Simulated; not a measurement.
# Mg2Ti2O6, a composed functional: a self-consistent calculation at fixed positions

Program: an electronic-structure code (development build), plane waves with its own PAW datasets. The cell is strained, with displaced atoms. It was generated, and needn't be a real material.

## Input

Lengths are in Å, energies in eV and positions fractional. Keys for the starting density, mixing and convergence are left out.

```yaml
crystal:
  lattice:
    - [5.047555, -0.153415, -0.124805]
    - [-2.656639, 4.511867, 0.018889]
    - [-2.682457, 1.509041, 4.632188]
  atoms:
    - { symbol: Mg, position: [0.367276, 0.664199, 0.063443] }
    - { symbol: Mg, position: [0.659128, 0.368026, 0.929686] }
    - { symbol: Ti, position: [0.132129, 0.844159, 0.432412] }
    - { symbol: Ti, position: [0.829084, 0.14082, 0.557859] }
    - { symbol: O, position: [0.569168, 0.788376, 0.726412] }
    - { symbol: O, position: [0.224031, 0.040944, 0.727775] }
    - { symbol: O, position: [0.9246, 0.427866, 0.709816] }
    - { symbol: O, position: [0.42321, 0.22174, 0.26679] }
    - { symbol: O, position: [0.753061, 0.943978, 0.254846] }
    - { symbol: O, position: [0.054998, 0.573554, 0.260375] }
kpoints:
  mp_grid: { grid: [5, 4, 4], shift: [0.5, 0.0, 0.5] }
magnetization:
  spin_polarized: false
scf:
  occupations: { method: fermi_dirac }
  lower_state_search: "off"
hamiltonian:
  pseudopotentials: { kind: paw }
  xc:
    exchange: { pbe: { weight: 1.0, kappa: 0.79, mu: 0.1003 } }
    correlation: pbesol
basis:
  ecutwfc: 420
```

## Result

- Free energy: -12116.1512 eV per cell, -1211.6151 eV per atom (its zero depends on the PAW datasets)
- Energy extrapolated to zero smearing: -12116.1512 eV per cell
- Valence electrons: 80
- k-points at the start of the run: 40
- Spin: not polarised

Electrons near each atom are the smooth valence density's integral over a sphere (radii in Å: Mg 1.40, Ti 1.40, O 0.95). The spheres may overlap, only waves up to 11 Å⁻¹ are summed, and the values aren't ionic charges.

| Atom | Electrons |
|---|---|
| Mg 1 | 9.75 |
| Mg 2 | 9.47 |
| Ti 3 | 12.25 |
| Ti 4 | 12.51 |
| O 5 | 5.81 |
| O 6 | 5.73 |
| O 7 | 5.77 |
| O 8 | 5.75 |
| O 9 | 5.78 |
| O 10 | 5.75 |

Long-wave Fourier components of the smooth valence density, as the integral over the cell of the density times exp(-iG·r), in electrons:

| h k l | d, Å | Re | Im |
|---|---|---|---|
| 0 0 1 | 4.579 | -5.93 | -0.47 |
| 1 -1 -1 | 4.318 | 3.10 | 1.12 |
| 0 1 0 | 4.242 | 3.88 | 1.92 |
| 1 0 0 | 4.015 | 1.50 | 2.45 |
| 1 0 -1 | 3.715 | -9.25 | -0.22 |
| 1 -1 0 | 3.705 | -13.0 | -0.93 |
| 0 1 1 | 3.685 | -9.28 | 0.86 |
| 1 -1 -2 | 2.775 | -22.4 | -0.71 |
| 0 1 -1 | 2.743 | -21.0 | 1.12 |
| 1 -2 -1 | 2.618 | 12.9 | 1.82 |
| 1 0 1 | 2.608 | -21.4 | -0.72 |
| 2 -1 -1 | 2.518 | 15.2 | 0.40 |
| 1 1 0 | 2.482 | 13.2 | -0.80 |
| 1 0 -2 | 2.369 | -0.81 | 0.35 |

This state isn't known to be the ground state.
